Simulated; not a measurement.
# Cr2Sb2, LDA: a self-consistent calculation at fixed positions

Program: an electronic-structure code (development build), plane waves with its own PAW datasets. The cell is a slab in vacuum. It was generated, and needn't be a real material.

## Input

Lengths are in Å, energies in eV and positions fractional. Keys for the starting density, mixing and convergence are left out.

```yaml
crystal:
  lattice:
    - [3.987665, 0.0, 0.0]
    - [2.002651, 6.317394, 0.0]
    - [0.0, 0.0, 18.76164071]
  atoms:
    - { symbol: Cr, position: [0.89471, 0.867721, 0.45305206] }
    - { symbol: Cr, position: [0.673729, 0.28746, 0.54694794] }
    - { symbol: Sb, position: [0.210796, 0.203782, 0.45612546] }
    - { symbol: Sb, position: [0.508662, 0.652281, 0.47198257] }
kpoints:
  mp_grid: { grid: [5, 3, 1], shift: [0.0, 0.5, 0.0] }
magnetization:
  spin_polarized: false
scf:
  occupations: { method: methfessel_paxton, width: 0.0161 }
  lower_state_search: "off"
hamiltonian:
  pseudopotentials: { kind: paw }
  xc: lda
efield:
  axis: 3
  dipole_correction: true
basis:
  ecutwfc: 420
```

## Result

- Free energy: -19309.0139 eV per cell, -4827.2535 eV per atom (its zero depends on the PAW datasets)
- Energy extrapolated to zero smearing: -19309.0141 eV per cell
- Valence electrons: 58
- k-points at the start of the run: 8
- Spin: not polarised

Electrons near each atom are the smooth valence density's integral over a sphere (radii in Å: Cr 1.40, Sb 1.40). The spheres may overlap, only waves up to 11 Å⁻¹ are summed, and the values aren't ionic charges.

| Atom | Electrons |
|---|---|
| Cr 1 | 13.25 |
| Cr 2 | 13.00 |
| Sb 3 | 13.10 |
| Sb 4 | 13.30 |

Long-wave Fourier components of the smooth valence density, as the integral over the cell of the density times exp(-iG·r), in electrons:

| h k l | d, Å | Re | Im |
|---|---|---|---|
| 0 0 1 | 18.762 | -55.2 | -6.63 |
| 0 0 2 | 9.381 | 47.4 | 12.2 |
| 0 1 0 | 6.317 | 1.80 | -4.66 |
| 0 0 3 | 6.254 | -36.2 | -16.1 |
| 0 1 1 | 5.987 | 3.04 | 1.28 |
| 0 1 -1 | 5.987 | -6.09 | 7.12 |
| 0 1 2 | 5.240 | -7.81 | 2.45 |
| 0 1 -2 | 5.240 | 9.36 | -8.30 |
| 0 0 4 | 4.690 | 23.5 | 18.0 |
| 0 1 3 | 4.444 | 11.9 | -5.89 |
| 0 1 -3 | 4.444 | -11.3 | 8.12 |
| 1 1 0 | 3.804 | 7.62 | -1.14 |
| 1 0 0 | 3.801 | -4.40 | 6.28 |
| 0 1 4 | 3.766 | -14.9 | 8.54 |

This state isn't known to be the ground state. Spin polarisation was switched off, and a magnetic state may lie much lower.
